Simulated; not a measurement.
# RhF3, r2SCAN +U with spin-orbit coupling: a self-consistent calculation at fixed positions

Program: an electronic-structure code (development build), plane waves with its own PAW datasets. The cell is a known structure type with other elements put in, at an estimated volume. It was generated, and needn't be a real material.

## Input

Lengths are in Å, energies in eV and positions fractional. Keys for the starting density, mixing and convergence are left out.

```yaml
crystal:
  lattice:
    - [3.96918203, 0.0, 0.0]
    - [0.0, 3.96918203, 0.0]
    - [0.0, 0.0, 3.96918203]
  atoms:
    - { symbol: Rh, position: [0.0, 0.0, 0.0] }
    - { symbol: F, position: [0.5, 0.0, 0.0] }
    - { symbol: F, position: [0.0, 0.5, 0.0] }
    - { symbol: F, position: [0.0, 0.0, 0.5] }
kpoints:
  mp_grid: { grid: [5, 5, 5], shift: [0.0, 0.0, 0.0] }
magnetization:
  noncollinear: true
  spin_orbit: true
scf:
  occupations: { method: fermi_dirac, width: 0.0387 }
hamiltonian:
  pseudopotentials: { kind: paw_fr }
  xc: r2scan
  hubbard:
    projectors: all-electron-ortho-atomic
    sites: [{ species: Rh, l: d, u: 2.91, j: 0.54 }]
basis:
  ecutwfc: 500
```

## Result

- Free energy: -8834.2004 eV per cell, -2208.5501 eV per atom (its zero depends on the PAW datasets)
- Energy extrapolated to zero smearing: -8834.2004 eV per cell
- Valence electrons: 38
- k-points at the start of the run: 10
- Spin: spinor wavefunctions, with every site's spin moment under 0.01 μB

Electrons near each atom are the smooth valence density's integral over a sphere (radii in Å: Rh 1.40, F 0.96). The spheres may overlap, only waves up to 11 Å⁻¹ are summed, and the values aren't ionic charges.

| Atom | Electrons |
|---|---|
| Rh 1 | 16.35 |
| F 2 | 6.76 |
| F 3 | 6.76 |
| F 4 | 6.76 |

Eigenvalues of the Hubbard occupation matrices (spin and orbital together):

- Rh 1 4d: 0.27 0.27 0.27 0.27 0.99 0.99 0.99 0.99 0.99 0.99

Long-wave Fourier components of the smooth valence density, as the integral over the cell of the density times exp(-iG·r), in electrons:

| h k l | d, Å | Re | Im |
|---|---|---|---|
| 0 0 1 | 3.969 | 18.5 | 0.00 |
| 0 1 0 | 3.969 | 18.5 | 0.00 |
| 1 0 0 | 3.969 | 18.5 | 0.00 |
| 0 1 1 | 2.807 | 4.58 | 0.00 |
| 0 1 -1 | 2.807 | 4.58 | 0.00 |
| 1 0 1 | 2.807 | 4.58 | 0.00 |
| 1 0 -1 | 2.807 | 4.58 | 0.00 |
| 1 1 0 | 2.807 | 4.58 | 0.00 |
| 1 -1 0 | 2.807 | 4.58 | 0.00 |
| 1 1 1 | 2.292 | -5.55 | 0.00 |
| 1 1 -1 | 2.292 | -5.55 | 0.00 |
| 1 -1 1 | 2.292 | -5.55 | 0.00 |
| 1 -1 -1 | 2.292 | -5.55 | 0.00 |
| 0 0 2 | 1.985 | 18.4 | 0.00 |

A later search on this cell and these settings reached a state 3.8 meV per atom lower, so the state above isn't the ground state.
